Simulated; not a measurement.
# Al8P7, r2SCAN: a self-consistent calculation at fixed positions

Program: an electronic-structure code (development build), plane waves with its own PAW datasets. The cell is a crystal's, with a point defect. It was generated, and needn't be a real material.

## Input

Lengths are in Å, energies in eV and positions fractional. Keys for the starting density, mixing and convergence are left out.

```yaml
crystal:
  lattice:
    - [0.0, 5.44858882, 5.44858882]
    - [5.44858882, 0.0, 5.44858882]
    - [5.44858882, 5.44858882, 0.0]
  atoms:
    - { symbol: Al, position: [0.0, 0.0, 0.0] }
    - { symbol: Al, position: [0.0, 0.0, 0.5] }
    - { symbol: Al, position: [0.0, 0.5, 0.0] }
    - { symbol: Al, position: [0.0, 0.5, 0.5], spin: 0.25 }
    - { symbol: Al, position: [0.5, 0.0, 0.0] }
    - { symbol: Al, position: [0.5, 0.0, 0.5], spin: 0.25 }
    - { symbol: Al, position: [0.5, 0.5, 0.0], spin: 0.25 }
    - { symbol: Al, position: [0.5, 0.5, 0.5], spin: 0.25 }
    - { symbol: P, position: [0.125, 0.125, 0.125] }
    - { symbol: P, position: [0.125, 0.125, 0.625] }
    - { symbol: P, position: [0.125, 0.625, 0.125] }
    - { symbol: P, position: [0.125, 0.625, 0.625] }
    - { symbol: P, position: [0.625, 0.125, 0.125] }
    - { symbol: P, position: [0.625, 0.125, 0.625] }
    - { symbol: P, position: [0.625, 0.625, 0.125] }
kpoints:
  mp_grid: { grid: [3, 3, 3], shift: [0.0, 0.0, 0.0] }
magnetization:
  spin_polarized: true
scf:
  occupations: { method: fermi_dirac }
hamiltonian:
  pseudopotentials: { kind: paw }
  xc: r2scan
basis:
  ecutwfc: 500
```

## Result

- Free energy: -9644.9285 eV per cell, -642.9952 eV per atom (its zero depends on the PAW datasets)
- Energy extrapolated to zero smearing: -9644.9004 eV per cell
- Valence electrons: 59
- k-points at the start of the run: 4
- Spin: collinear, with every site's spin moment under 0.01 μB

Electrons near each atom are the smooth valence density's integral over a sphere (radii in Å: Al 1.40, P 1.39). The spheres may overlap, only waves up to 11 Å⁻¹ are summed, and the values aren't ionic charges.

| Atom | Electrons |
|---|---|
| Al 1 | 2.32 |
| Al 2 | 2.32 |
| Al 3 | 2.32 |
| Al 4 | 2.11 |
| Al 5 | 2.32 |
| Al 6 | 2.11 |
| Al 7 | 2.11 |
| Al 8 | 2.11 |
| P 9 | 4.82 |
| P 10 | 4.79 |
| P 11 | 4.79 |
| P 12 | 4.79 |
| P 13 | 4.79 |
| P 14 | 4.79 |
| P 15 | 4.79 |

Long-wave Fourier components of the smooth valence density, as its integral over the cell times exp(-iG·r), in electrons:

| h k l | d, Å | Re | Im |
|---|---|---|---|
| 0 0 1 | 6.292 | 2.82 | -2.83 |
| 0 1 0 | 6.292 | 2.82 | -2.83 |
| 1 0 0 | 6.292 | 2.82 | -2.83 |
| 1 1 1 | 6.292 | -2.82 | -2.83 |
| 0 1 1 | 5.449 | 0.00 | 3.71 |
| 1 0 1 | 5.449 | 0.00 | 3.71 |
| 1 1 0 | 5.449 | 0.00 | 3.71 |
| 0 1 -1 | 3.853 | -2.72 | 0.00 |
| 1 0 -1 | 3.853 | -2.72 | 0.00 |
| 1 1 2 | 3.853 | 2.72 | 0.00 |
| 1 -1 0 | 3.853 | -2.72 | 0.00 |
| 1 2 1 | 3.853 | 2.72 | 0.00 |
| 2 1 1 | 3.853 | 2.72 | 0.00 |
| 0 1 2 | 3.286 | -1.49 | -1.57 |

This state isn't known to be the ground state.
